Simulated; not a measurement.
# InPr3O, LDA: a self-consistent calculation at fixed positions

Program: an electronic-structure code (development build), plane waves with its own PAW datasets. The cell is a crystal's, with a point defect. It was generated, and needn't be a real material.

## Input

Lengths are in Å, energies in eV and positions fractional. Keys for the starting density, mixing and convergence are left out.

```yaml
crystal:
  lattice:
    - [4.997653, 0.013184, 0.071441]
    - [0.013184, 4.985638, -0.00619]
    - [0.071441, -0.00619, 4.927136]
  atoms:
    - { symbol: In, position: [0.033825, 0.526399, 0.551639] }
    - { symbol: Pr, position: [0.452755, 0.9675, 0.441002] }
    - { symbol: Pr, position: [0.463648, 0.522184, 0.977594] }
    - { symbol: Pr, position: [0.969594, 0.021505, 0.075302] }
    - { symbol: O, position: [0.50578, 0.480679, 0.530753] }
kpoints:
  mp_grid: { grid: [4, 4, 4], shift: [0.5, 0.5, 0.0] }
magnetization:
  spin_polarized: false
scf:
  occupations: { method: fermi_dirac, width: 0.0182 }
  lower_state_search: "off"
hamiltonian:
  pseudopotentials: { kind: paw }
  xc: lda
basis:
  ecutwfc: 420
```

## Result

- Free energy: -26268.8891 eV per cell, -5253.7778 eV per atom (its zero depends on the PAW datasets)
- Energy extrapolated to zero smearing: -26268.8633 eV per cell
- Valence electrons: 58
- k-points at the start of the run: 32
- Spin: not polarised

Electrons near each atom are the smooth valence density's integral over a sphere (radii in Å: In 1.40, Pr 1.40, O 0.95). The spheres may overlap, only waves up to 11 Å⁻¹ are summed, and the values aren't ionic charges.

| Atom | Electrons |
|---|---|
| In 1 | 11.55 |
| Pr 2 | 10.59 |
| Pr 3 | 10.58 |
| Pr 4 | 10.54 |
| O 5 | 5.60 |

Long-wave Fourier components of the smooth valence density, as its integral over the cell times exp(-iG·r), in electrons:

| h k l | d, Å | Re | Im |
|---|---|---|---|
| 1 0 0 | 4.996 | -3.94 | -5.13 |
| 0 1 0 | 4.986 | -6.53 | 3.04 |
| 0 0 1 | 4.926 | -6.38 | -1.97 |
| 1 0 1 | 3.559 | 2.82 | 3.17 |
| 1 1 0 | 3.538 | 4.44 | 1.26 |
| 1 -1 0 | 3.520 | 2.15 | 3.64 |
| 0 1 -1 | 3.509 | 6.19 | 8.24 |
| 0 1 1 | 3.499 | 5.46 | -12.0 |
| 1 0 -1 | 3.458 | 1.50 | 2.80 |
| 1 1 1 | 2.899 | 14.6 | -1.07 |
| 1 -1 1 | 2.894 | 17.3 | 3.04 |
| 1 1 -1 | 2.849 | 17.7 | 1.42 |
| 1 -1 -1 | 2.834 | 16.0 | 5.24 |
| 2 0 0 | 2.498 | 20.7 | 2.73 |

This state isn't known to be the ground state.
